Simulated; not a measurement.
# H8Ru2Mg4, r2SCAN: a self-consistent calculation at fixed positions

Program: an electronic-structure code (development build), plane waves with its own PAW datasets. The cell matches entry 1539834 of the Crystallography Open Database, at 0.985 times its volume per atom. It carries a charge of +2 e.

## Input

Lengths are in Å, energies in eV and positions fractional. Keys for the starting density, mixing and convergence are left out.

```yaml
crystal:
  lattice:
    - [3.46752309, 4.16341533, 0.0]
    - [3.46752309, -4.16341533, 0.0]
    - [0.0, 0.0, -4.77524339]
  atoms:
    - { symbol: H, position: [0.277, 0.723, 0.515] }
    - { symbol: H, position: [0.723, 0.277, 0.015] }
    - { symbol: H, position: [0.723, 0.277, 0.485] }
    - { symbol: H, position: [0.277, 0.723, 0.985] }
    - { symbol: Ru, position: [0.135, 0.865, 0.75] }
    - { symbol: Ru, position: [0.865, 0.135, 0.25] }
    - { symbol: H, position: [0.8779, 0.6541, 0.75] }
    - { symbol: H, position: [0.1221, 0.3459, 0.25] }
    - { symbol: H, position: [0.6541, 0.8779, 0.25] }
    - { symbol: H, position: [0.3459, 0.1221, 0.75] }
    - { symbol: Mg, position: [0.649, 0.931, 0.75] }
    - { symbol: Mg, position: [0.351, 0.069, 0.25] }
    - { symbol: Mg, position: [0.931, 0.649, 0.25] }
    - { symbol: Mg, position: [0.069, 0.351, 0.75] }
kpoints:
  mp_grid: { grid: [4, 4, 4], shift: [0.5, 0.5, 0.0] }
magnetization:
  spin_polarized: false
scf:
  occupations: { method: fermi_dirac, width: 0.0598 }
  lower_state_search: "off"
hamiltonian:
  pseudopotentials: { kind: paw }
  xc: r2scan
total_charge: 2
basis:
  ecutwfc: 500
```

## Result

- Free energy: -19634.5977 eV per cell, -1402.4713 eV per atom (its zero depends on the PAW datasets)
- Energy extrapolated to zero smearing: -19634.5683 eV per cell
- Valence electrons: 78
- k-points at the start of the run: 18
- Spin: not polarised

Electrons near each atom are the smooth valence density's integral over a sphere (radii in Å: H 0.66, Ru 1.40, Mg 1.40). The spheres may overlap, only waves up to 11 Å⁻¹ are summed, and the values aren't ionic charges.

| Atom | Electrons |
|---|---|
| H 1 | 0.69 |
| H 2 | 0.69 |
| H 3 | 0.69 |
| H 4 | 0.69 |
| Ru 5 | 15.62 |
| Ru 6 | 15.62 |
| H 7 | 0.72 |
| H 8 | 0.72 |
| H 9 | 0.72 |
| H 10 | 0.72 |
| Mg 11 | 8.94 |
| Mg 12 | 8.94 |
| Mg 13 | 8.94 |
| Mg 14 | 8.94 |

Long-wave Fourier components of the smooth valence density, as the integral over the cell of the density times exp(-iG·r), in electrons:

| h k l | d, Å | Re | Im |
|---|---|---|---|
| 0 1 0 | 5.329 | 23.0 | 0.00 |
| 1 0 0 | 5.329 | 23.0 | 0.00 |
| 1 -1 0 | 4.163 | -12.2 | 0.00 |
| 0 1 1 | 3.556 | -11.3 | 0.00 |
| 0 1 -1 | 3.556 | 11.3 | 0.00 |
| 1 0 1 | 3.556 | 11.3 | 0.00 |
| 1 0 -1 | 3.556 | -11.3 | 0.00 |
| 1 1 0 | 3.467 | -4.66 | 0.00 |
| 1 -1 1 | 3.138 | -5.60 | 0.00 |
| 1 -1 -1 | 3.138 | 5.60 | 0.00 |
| 0 2 0 | 2.664 | -0.19 | 0.00 |
| 2 0 0 | 2.664 | -0.19 | 0.00 |
| 1 -2 0 | 2.577 | -18.6 | 0.00 |
| 2 -1 0 | 2.577 | -18.6 | 0.00 |

This state isn't known to be the ground state.
